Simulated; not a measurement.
# BaMg2Si2, PBE: a self-consistent calculation at fixed positions

Program: an electronic-structure code (development build), plane waves with its own PAW datasets. The cell is strained, with displaced atoms. It was generated, and needn't be a real material.

## Input

Lengths are in Å, energies in eV and positions fractional. Keys for the starting density, mixing and convergence are left out.

```yaml
crystal:
  lattice:
    - [-0.059484, 4.743099, -0.016722]
    - [4.757274, -0.059484, 0.032938]
    - [2.309617, 2.361748, -5.675628]
  atoms:
    - { symbol: Ba, position: [0.004168, 0.985318, 0.996517] }
    - { symbol: Mg, position: [0.748816, 0.265725, 0.492518] }
    - { symbol: Mg, position: [0.244001, 0.735666, 0.504518] }
    - { symbol: Si, position: [0.399591, 0.393233, 0.214138] }
    - { symbol: Si, position: [0.616172, 0.605675, 0.777722] }
kpoints:
  mp_grid: { grid: [4, 4, 3], shift: [0.0, 0.0, 0.0] }
magnetization:
  spin_polarized: false
scf:
  occupations: { method: gaussian, width: 0.1993 }
  lower_state_search: "off"
hamiltonian:
  pseudopotentials: { kind: paw }
  xc: pbe
basis:
  ecutwfc: 420
```

## Result

- Free energy: -11070.4053 eV per cell, -2214.0811 eV per atom (its zero depends on the PAW datasets)
- Energy extrapolated to zero smearing: -11070.3852 eV per cell
- Valence electrons: 38
- k-points at the start of the run: 26
- Spin: not polarised

Electrons near each atom are the smooth valence density's integral over a sphere (radii in Å: Ba 1.40, Mg 1.40, Si 1.40). The spheres may overlap, only waves up to 11 Å⁻¹ are summed, and the values aren't ionic charges.

| Atom | Electrons |
|---|---|
| Ba 1 | 7.39 |
| Mg 2 | 8.90 |
| Mg 3 | 8.90 |
| Si 4 | 3.16 |
| Si 5 | 3.17 |

Long-wave Fourier components of the smooth valence density, as the integral over the cell of the density times exp(-iG·r), in electrons:

| h k l | d, Å | Re | Im |
|---|---|---|---|
| 0 0 1 | 5.683 | -9.36 | 0.02 |
| 0 1 0 | 4.409 | 0.55 | 0.53 |
| 1 0 1 | 4.387 | 2.56 | 0.07 |
| 0 1 1 | 4.366 | 3.12 | 0.56 |
| 1 0 0 | 4.366 | 2.40 | 0.03 |
| 1 -1 0 | 3.401 | -7.82 | -1.05 |
| 1 1 1 | 3.317 | -8.04 | -0.12 |
| 0 1 -1 | 2.983 | 6.33 | 0.19 |
| 1 0 2 | 2.970 | 3.62 | 0.02 |
| 1 0 -1 | 2.950 | 3.63 | -0.25 |
| 0 1 2 | 2.944 | 4.11 | 0.50 |
| 1 -1 1 | 2.937 | 17.6 | 0.19 |
| 1 -1 -1 | 2.900 | 17.4 | -0.22 |
| 1 1 0 | 2.871 | 17.3 | 0.43 |

This state isn't known to be the ground state.
